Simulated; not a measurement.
# S2CrPd, HSE06: a self-consistent calculation at fixed positions

Program: an electronic-structure code (development build), plane waves with its own PAW datasets. The cell is a known structure type with other elements put in, at an estimated volume. It was generated, and needn't be a real material.

## Input

Lengths are in Å, energies in eV and positions fractional. Keys for the starting density, mixing and convergence are left out.

```yaml
crystal:
  lattice:
    - [1.740558, 3.014734, 0.0]
    - [-1.740558, 3.014734, 0.0]
    - [-1.740558, 1.004908, 6.270394]
  atoms:
    - { symbol: S, position: [0.26, 0.48, 0.78] }
    - { symbol: Cr, position: [0.86, 0.28, 0.58], spin: 3.0 }
    - { symbol: S, position: [0.13, 0.74, 0.39] }
    - { symbol: Pd, position: [0.0, 0.0, 0.0], spin: 1.0 }
kpoints:
  mp_grid: { grid: [6, 6, 3], shift: [0, 0, 0] }
magnetization:
  spin_polarized: true
scf:
  occupations: { method: fermi_dirac }
hamiltonian:
  pseudopotentials: { kind: paw }
  xc: hse06
basis:
  ecutwfc: 420
```

## Result

- Free energy: -12158.0914 eV per cell, -3039.5228 eV per atom (its zero depends on the PAW datasets)
- Energy extrapolated to zero smearing: -12158.0677 eV per cell
- Valence electrons: 44
- k-points at the start of the run: 34
- Spin: collinear
- Total spin moment of the cell: about 2.7 μB

Electrons near each atom are the smooth valence density's integral over a sphere (radii in Å: S 1.32, Cr 1.40, Pd 1.40). The spheres may overlap, only waves up to 11 Å⁻¹ are summed, and the values aren't ionic charges. The spin moments are the program's own, from other spheres that don't overlap.

| Atom | Electrons | Spin moment, μB |
|---|---|---|
| S 1 | 5.69 | -0.15 |
| Cr 2 | 13.75 | 2.75 |
| S 3 | 5.56 | -0.14 |
| Pd 4 | 17.42 | -0.10 |

Long-wave Fourier components of the smooth valence density, as its integral over the cell times exp(-iG·r), in electrons:

| h k l | d, Å | Re | Im |
|---|---|---|---|
| 0 0 1 | 6.270 | 2.30 | 7.69 |
| 0 0 2 | 3.135 | 15.2 | -4.37 |
| 0 1 1 | 2.977 | 19.2 | 2.78 |
| 1 1 0 | 2.977 | 19.2 | -2.78 |
| 1 0 0 | 2.977 | 19.2 | 2.78 |
| 0 1 0 | 2.871 | 7.03 | -6.85 |
| 1 0 -1 | 2.871 | 7.03 | -6.85 |
| 1 1 1 | 2.871 | 7.03 | 6.85 |
| 1 1 -1 | 2.538 | 2.27 | 3.19 |
| 0 1 2 | 2.538 | 2.27 | -3.19 |
| 1 0 1 | 2.538 | 2.27 | -3.19 |
| 0 1 -1 | 2.353 | 5.56 | 7.58 |
| 1 0 -2 | 2.353 | 5.57 | 7.58 |
| 1 1 2 | 2.353 | 5.57 | -7.58 |

This state isn't known to be the ground state. A hybrid can settle in a wrong state on a partly filled d or f shell, so these values are doubtful.
